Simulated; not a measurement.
# BaP2Mn2Sc2Au2Si2, BLYP: a self-consistent calculation at fixed positions

Program: an electronic-structure code (development build), plane waves with its own PAW datasets. The cell is a stack of two films. It was generated, and needn't be a real material.

## Input

Lengths are in Å, energies in eV and positions fractional. Keys for the starting density, mixing and convergence are left out.

```yaml
crystal:
  lattice:
    - [4.989944, -0.153378, 0.054441]
    - [-0.215356, 6.888101, -0.061173]
    - [0.078633, -0.062929, 7.20271]
  atoms:
    - { symbol: Ba, position: [0.443569, 0.48681, 0.209867] }
    - { symbol: P, position: [0.975927, 0.718117, 0.10334] }
    - { symbol: P, position: [0.932004, 0.249537, 0.336741] }
    - { symbol: Mn, position: [0.195646, 0.980738, 0.217647] }
    - { symbol: Mn, position: [0.725329, 0.998465, 0.204411] }
    - { symbol: Sc, position: [0.11187, 0.362881, 0.721166] }
    - { symbol: Au, position: [0.586889, 0.05933, 0.589633] }
    - { symbol: Au, position: [0.568213, 0.60395, 0.579218] }
    - { symbol: Sc, position: [0.070139, 0.833343, 0.715698] }
    - { symbol: Si, position: [0.572594, 0.149669, 0.8534] }
    - { symbol: Si, position: [0.592036, 0.548673, 0.837243] }
kpoints:
  mp_grid: { grid: [4, 3, 3], shift: [0.5, 0.5, 0.5] }
magnetization:
  spin_polarized: false
scf:
  occupations: { method: fermi_dirac }
  lower_state_search: "off"
hamiltonian:
  pseudopotentials: { kind: paw }
  xc: blyp
basis:
  ecutwfc: 420
```

## Result

- Free energy: -47210.8644 eV per cell, -4291.8968 eV per atom (its zero depends on the PAW datasets)
- Energy extrapolated to zero smearing: -47210.6448 eV per cell
- Valence electrons: 118
- k-points at the start of the run: 18
- Spin: not polarised

Electrons near each atom are the smooth valence density's integral over a sphere (radii in Å: Ba 1.40, P 1.39, Mn 1.40, Sc 1.40, Au 1.40, Si 1.40). The spheres may overlap, only waves up to 11 Å⁻¹ are summed, and the values aren't ionic charges.

| Atom | Electrons |
|---|---|
| Ba 1 | 7.53 |
| P 2 | 4.59 |
| P 3 | 4.61 |
| Mn 4 | 14.48 |
| Mn 5 | 14.60 |
| Sc 6 | 9.40 |
| Au 7 | 18.15 |
| Au 8 | 18.29 |
| Sc 9 | 9.31 |
| Si 10 | 4.04 |
| Si 11 | 4.57 |

Long-wave Fourier components of the smooth valence density, as its integral over the cell times exp(-iG·r), in electrons:

| h k l | d, Å | Re | Im |
|---|---|---|---|
| 0 0 1 | 7.201 | -20.1 | 0.82 |
| 0 1 0 | 6.878 | 18.7 | 4.67 |
| 0 1 -1 | 5.015 | 3.56 | 18.7 |
| 1 0 0 | 4.982 | -15.0 | 8.33 |
| 0 1 1 | 4.933 | 1.30 | -18.7 |
| 1 -1 0 | 4.158 | 5.36 | 5.59 |
| 1 0 1 | 4.138 | 16.9 | -13.2 |
| 1 0 -1 | 4.057 | 17.8 | -3.94 |
| 1 1 0 | 3.921 | 5.96 | 5.72 |
| 1 -1 1 | 3.645 | 0.97 | -11.4 |
| 0 0 2 | 3.600 | -26.3 | -39.2 |
| 1 -1 -1 | 3.559 | 1.33 | -2.69 |
| 1 1 1 | 3.454 | 1.13 | -3.74 |
| 0 2 0 | 3.439 | 31.2 | -8.26 |

This state isn't known to be the ground state.
